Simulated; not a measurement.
# RuNaO2, a composed functional: a self-consistent calculation at fixed positions

Program: an electronic-structure code (development build), plane waves with its own PAW datasets. The cell is strained, with displaced atoms. It was generated, and needn't be a real material.

## Input

Lengths are in Å, energies in eV and positions fractional. Keys for the starting density, mixing and convergence are left out.

```yaml
crystal:
  lattice:
    - [1.498179, 2.68986, 0.002535]
    - [-1.504446, 2.693479, 0.010377]
    - [-0.012194, -1.780865, 5.499399]
  atoms:
    - { symbol: Ru, position: [0.561798, 0.412692, 0.502974] }
    - { symbol: Na, position: [0.997109, 0.011806, 0.982827] }
    - { symbol: O, position: [0.186588, 0.252394, 0.695581] }
    - { symbol: O, position: [0.776638, 0.753203, 0.302326] }
kpoints:
  mp_grid: { grid: [7, 7, 3], shift: [0.5, 0.5, 0.5] }
magnetization:
  spin_polarized: false
scf:
  occupations: { method: fermi_dirac }
  lower_state_search: "off"
hamiltonian:
  pseudopotentials: { kind: paw }
  xc: { exchange: { b88: 0.83, slater: 0.17 }, correlation: lyp }
basis:
  ecutwfc: 420
```

## Result

- Free energy: -8474.9624 eV per cell, -2118.7406 eV per atom (its zero depends on the PAW datasets)
- Energy extrapolated to zero smearing: -8474.8943 eV per cell
- Valence electrons: 37
- k-points at the start of the run: 74
- Spin: not polarised

Electrons near each atom are the smooth valence density's integral over a sphere (radii in Å: Ru 1.40, Na 1.40, O 0.95). The spheres may overlap, only waves up to 11 Å⁻¹ are summed, and the values aren't ionic charges.

| Atom | Electrons |
|---|---|
| Ru 1 | 15.76 |
| Na 2 | 8.45 |
| O 3 | 5.79 |
| O 4 | 5.71 |

Long-wave Fourier components of the smooth valence density, as the integral over the cell of the density times exp(-iG·r), in electrons:

| h k l | d, Å | Re | Im |
|---|---|---|---|
| 0 0 1 | 5.504 | -9.18 | 1.08 |
| 0 0 2 | 2.752 | 8.36 | 0.95 |
| 1 1 -1 | 2.655 | -1.78 | -2.52 |
| 0 1 0 | 2.595 | -0.88 | -4.80 |
| 1 0 0 | 2.586 | 0.76 | 3.50 |
| 1 1 0 | 2.563 | 6.74 | 0.23 |
| 1 0 -1 | 2.498 | 5.83 | -4.31 |
| 0 1 -1 | 2.497 | 5.36 | 3.37 |
| 1 1 -2 | 2.250 | 18.8 | 0.36 |
| 0 1 1 | 2.222 | 18.2 | 3.60 |
| 1 0 1 | 2.210 | 17.5 | -1.29 |
| 1 1 1 | 2.091 | 2.85 | -0.25 |
| 1 0 -2 | 2.054 | 1.88 | 1.30 |
| 0 1 -2 | 2.048 | 3.97 | -5.02 |

This state isn't known to be the ground state.
